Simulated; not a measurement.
# F12Mg2Pd2, r2SCAN: a self-consistent calculation at fixed positions

Program: an electronic-structure code (development build), plane waves with its own PAW datasets. The cell is a slab in vacuum. It was generated, and needn't be a real material.

## Input

Lengths are in Å, energies in eV and positions fractional. Keys for the starting density, mixing and convergence are left out.

```yaml
crystal:
  lattice:
    - [4.755161, 0.0, 0.0]
    - [-0.036469, 7.01094, 0.0]
    - [0.0, 0.0, 15.657632]
  atoms:
    - { symbol: F, position: [0.295676, 0.37886, 0.131864] }
    - { symbol: F, position: [0.803663, 0.900048, 0.300531] }
    - { symbol: F, position: [0.736859, 0.538449, 0.086161] }
    - { symbol: F, position: [0.262883, 0.072188, 0.246551] }
    - { symbol: F, position: [0.238467, 0.673816, 0.040608] }
    - { symbol: F, position: [0.770288, 0.191764, 0.201209] }
    - { symbol: F, position: [0.549428, 0.837726, 0.135723] }
    - { symbol: F, position: [0.095623, 0.351768, 0.296867] }
    - { symbol: F, position: [0.614077, 0.161075, 0.018898] }
    - { symbol: F, position: [0.114651, 0.690137, 0.191435] }
    - { symbol: F, position: [0.08845, 0.018777, 0.068351] }
    - { symbol: F, position: [0.612237, 0.542022, 0.234011] }
    - { symbol: Mg, position: [0.41775, 0.106153, 0.134494] }
    - { symbol: Mg, position: [0.945355, 0.633892, 0.295994] }
    - { symbol: Pd, position: [0.426172, 0.612419, 0.133775] }
    - { symbol: Pd, position: [0.926308, 0.148511, 0.300172] }
kpoints:
  mp_grid: { grid: [4, 3, 1], shift: [0.0, 0.0, 0.0] }
magnetization:
  spin_polarized: false
scf:
  occupations: { method: fermi_dirac }
  lower_state_search: "off"
hamiltonian:
  pseudopotentials: { kind: paw }
  xc: r2scan
basis:
  ecutwfc: 500
```

## Result

- Free energy: -27530.5065 eV per cell, -1720.6567 eV per atom (its zero depends on the PAW datasets)
- Energy extrapolated to zero smearing: -27530.3078 eV per cell
- Valence electrons: 140
- k-points at the start of the run: 7
- Spin: not polarised

Electrons near each atom are the smooth valence density's integral over a sphere (radii in Å: F 0.96, Mg 1.40, Pd 1.40). The spheres may overlap, only waves up to 11 Å⁻¹ are summed, and the values aren't ionic charges.

| Atom | Electrons |
|---|---|
| F 1 | 6.87 |
| F 2 | 6.82 |
| F 3 | 6.77 |
| F 4 | 6.80 |
| F 5 | 6.72 |
| F 6 | 6.83 |
| F 7 | 6.93 |
| F 8 | 7.00 |
| F 9 | 6.51 |
| F 10 | 6.85 |
| F 11 | 6.56 |
| F 12 | 6.82 |
| Mg 13 | 9.76 |
| Mg 14 | 9.44 |
| Pd 15 | 20.10 |
| Pd 16 | 19.14 |

Long-wave Fourier components of the smooth valence density, as its integral over the cell times exp(-iG·r), in electrons:

| h k l | d, Å | Re | Im |
|---|---|---|---|
| 0 0 1 | 15.658 | 47.0 | -106 |
| 0 0 2 | 7.829 | -40.4 | -42.8 |
| 0 1 0 | 7.011 | -1.04 | -2.13 |
| 0 1 1 | 6.399 | -8.77 | 8.72 |
| 0 1 -1 | 6.399 | -2.94 | 6.30 |
| 0 1 2 | 5.223 | 12.1 | 18.4 |
| 0 1 -2 | 5.223 | -14.0 | -5.50 |
| 0 0 3 | 5.219 | -1.74 | 1.67 |
| 1 0 0 | 4.755 | 0.91 | -2.19 |
| 1 0 1 | 4.550 | -24.0 | -19.5 |
| 1 0 -1 | 4.550 | -25.7 | -5.01 |
| 0 1 3 | 4.186 | 24.2 | -5.53 |
| 0 1 -3 | 4.186 | 1.96 | -18.3 |
| 1 0 2 | 4.064 | -37.0 | 28.2 |

This state isn't known to be the ground state.
